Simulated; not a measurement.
# Ba2WNiO6, a composed functional: a self-consistent calculation at fixed positions

Program: an electronic-structure code (development build), plane waves with its own PAW datasets. The cell is a slab in vacuum. It was generated, and needn't be a real material.

## Input

Lengths are in Å, energies in eV and positions fractional. Keys for the starting density, mixing and convergence are left out.

```yaml
crystal:
  lattice:
    - [8.039924, 0.0, 0.0]
    - [0.015843, -5.685198, 0.0]
    - [0.0, 0.0, 18.53032145]
  atoms:
    - { symbol: Ba, position: [0.621574, 0.869594, 0.54129236] }
    - { symbol: Ba, position: [0.136152, 0.858702, 0.53007821] }
    - { symbol: W, position: [0.360609, 0.367948, 0.53267935] }
    - { symbol: Ni, position: [0.876085, 0.362134, 0.5309783] }
    - { symbol: O, position: [0.391351, 0.649078, 0.46065334] }
    - { symbol: O, position: [0.619257, 0.384947, 0.53133352] }
    - { symbol: O, position: [0.882004, 0.630973, 0.45870764] }
    - { symbol: O, position: [0.120546, 0.367647, 0.52857768] }
    - { symbol: O, position: [0.882177, 0.135901, 0.46164453] }
    - { symbol: O, position: [0.368412, 0.149053, 0.46142796] }
kpoints:
  mp_grid: { grid: [3, 3, 1], shift: [0.0, 0.0, 0.0] }
magnetization:
  spin_polarized: false
scf:
  occupations: { method: fermi_dirac, width: 0.0148 }
  lower_state_search: "off"
hamiltonian:
  pseudopotentials: { kind: paw }
  xc: { exchange: { slater: 0.3, pbe: 0.7 }, correlation: lyp }
efield:
  axis: 3
  dipole_correction: true
basis:
  ecutwfc: 420
```

## Result

- Free energy: -31197.9331 eV per cell, -3119.7933 eV per atom (its zero depends on the PAW datasets)
- Energy extrapolated to zero smearing: -31197.9260 eV per cell
- Valence electrons: 88
- k-points at the start of the run: 5
- Spin: not polarised

Electrons near each atom are the smooth valence density's integral over a sphere (radii in Å: Ba 1.40, W 1.40, Ni 1.38, O 0.95). The spheres may overlap, only waves up to 11 Å⁻¹ are summed, and the values aren't ionic charges.

| Atom | Electrons |
|---|---|
| Ba 1 | 7.33 |
| Ba 2 | 7.37 |
| W 3 | 12.78 |
| Ni 4 | 17.84 |
| O 5 | 5.46 |
| O 6 | 5.54 |
| O 7 | 5.34 |
| O 8 | 5.63 |
| O 9 | 5.40 |
| O 10 | 5.59 |

Long-wave Fourier components of the smooth valence density, as its integral over the cell times exp(-iG·r), in electrons:

| h k l | d, Å | Re | Im |
|---|---|---|---|
| 0 0 1 | 18.530 | -84.5 | 6.59 |
| 0 0 2 | 9.265 | 74.8 | -12.0 |
| 1 0 0 | 8.040 | 3.78 | 1.90 |
| 1 0 1 | 7.376 | -4.52 | -1.89 |
| 1 0 -1 | 7.376 | -3.29 | -1.91 |
| 0 0 3 | 6.177 | -60.9 | 15.5 |
| 1 0 2 | 6.072 | 5.49 | 1.56 |
| 1 0 -2 | 6.072 | 2.86 | 2.14 |
| 0 1 0 | 5.685 | -17.3 | -18.4 |
| 0 1 1 | 5.435 | 20.4 | 15.0 |
| 0 1 -1 | 5.435 | 13.4 | 20.9 |
| 1 0 3 | 4.898 | -6.44 | -0.70 |
| 1 0 -3 | 4.898 | -2.29 | -2.59 |
| 0 1 2 | 4.846 | -22.5 | -11.1 |

This state isn't known to be the ground state.
